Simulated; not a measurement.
# Ni2F4, revPBE: a self-consistent calculation at fixed positions

Program: an electronic-structure code (development build), plane waves with its own PAW datasets. The cell is a known structure type with other elements put in, then strained and with its atoms displaced. It was generated, and needn't be a real material.

## Input

Lengths are in Å, energies in eV and positions fractional. Keys for the starting density, mixing and convergence are left out.

```yaml
crystal:
  lattice:
    - [4.566372, 0.024433, -0.014681]
    - [0.024433, 4.540354, -0.001435]
    - [-0.010153, -0.000992, 3.151902]
  atoms:
    - { symbol: Ni, position: [0.000423, 0.001182, 0.968193] }
    - { symbol: Ni, position: [0.530843, 0.488697, 0.527664] }
    - { symbol: F, position: [0.282774, 0.29705, 0.024845] }
    - { symbol: F, position: [0.148453, 0.788445, 0.416478] }
    - { symbol: F, position: [0.655828, 0.692656, 0.058943] }
    - { symbol: F, position: [0.814943, 0.189378, 0.431605] }
kpoints:
  mp_grid: { grid: [4, 4, 6], shift: [0.0, 0.0, 0.5] }
magnetization:
  spin_polarized: false
scf:
  occupations: { method: cold, width: 0.1366 }
  lower_state_search: "off"
hamiltonian:
  pseudopotentials: { kind: paw }
  xc: revpbe
basis:
  ecutwfc: 420
```

## Result

- Free energy: -14922.6505 eV per cell, -2487.1084 eV per atom (its zero depends on the PAW datasets)
- Energy extrapolated to zero smearing: -14922.6501 eV per cell
- Valence electrons: 64
- k-points at the start of the run: 48
- Spin: not polarised

Electrons near each atom are the smooth valence density's integral over a sphere (radii in Å: Ni 1.38, F 0.96). The spheres may overlap, only waves up to 11 Å⁻¹ are summed, and the values aren't ionic charges.

| Atom | Electrons |
|---|---|
| Ni 1 | 18.06 |
| Ni 2 | 17.81 |
| F 3 | 6.71 |
| F 4 | 6.73 |
| F 5 | 6.74 |
| F 6 | 6.75 |

Long-wave Fourier components of the smooth valence density, as its integral over the cell times exp(-iG·r), in electrons:

| h k l | d, Å | Re | Im |
|---|---|---|---|
| 1 0 0 | 4.566 | 1.74 | 2.69 |
| 0 1 0 | 4.540 | -0.19 | -1.07 |
| 1 1 0 | 3.237 | 30.3 | -1.71 |
| 1 -1 0 | 3.202 | 30.7 | -2.14 |
| 0 0 1 | 3.152 | 0.73 | -2.94 |
| 1 0 -1 | 2.602 | 16.2 | -3.30 |
| 0 1 -1 | 2.590 | 17.2 | 0.62 |
| 0 1 1 | 2.588 | 20.4 | 0.24 |
| 1 0 1 | 2.586 | 16.6 | -4.87 |
| 2 0 0 | 2.283 | 12.1 | -7.87 |
| 0 2 0 | 2.270 | 8.71 | -0.02 |
| 1 1 -1 | 2.264 | -14.1 | -3.30 |
| 1 1 1 | 2.253 | -13.8 | 0.51 |
| 1 -1 -1 | 2.251 | 13.5 | -0.22 |

This state isn't known to be the ground state.
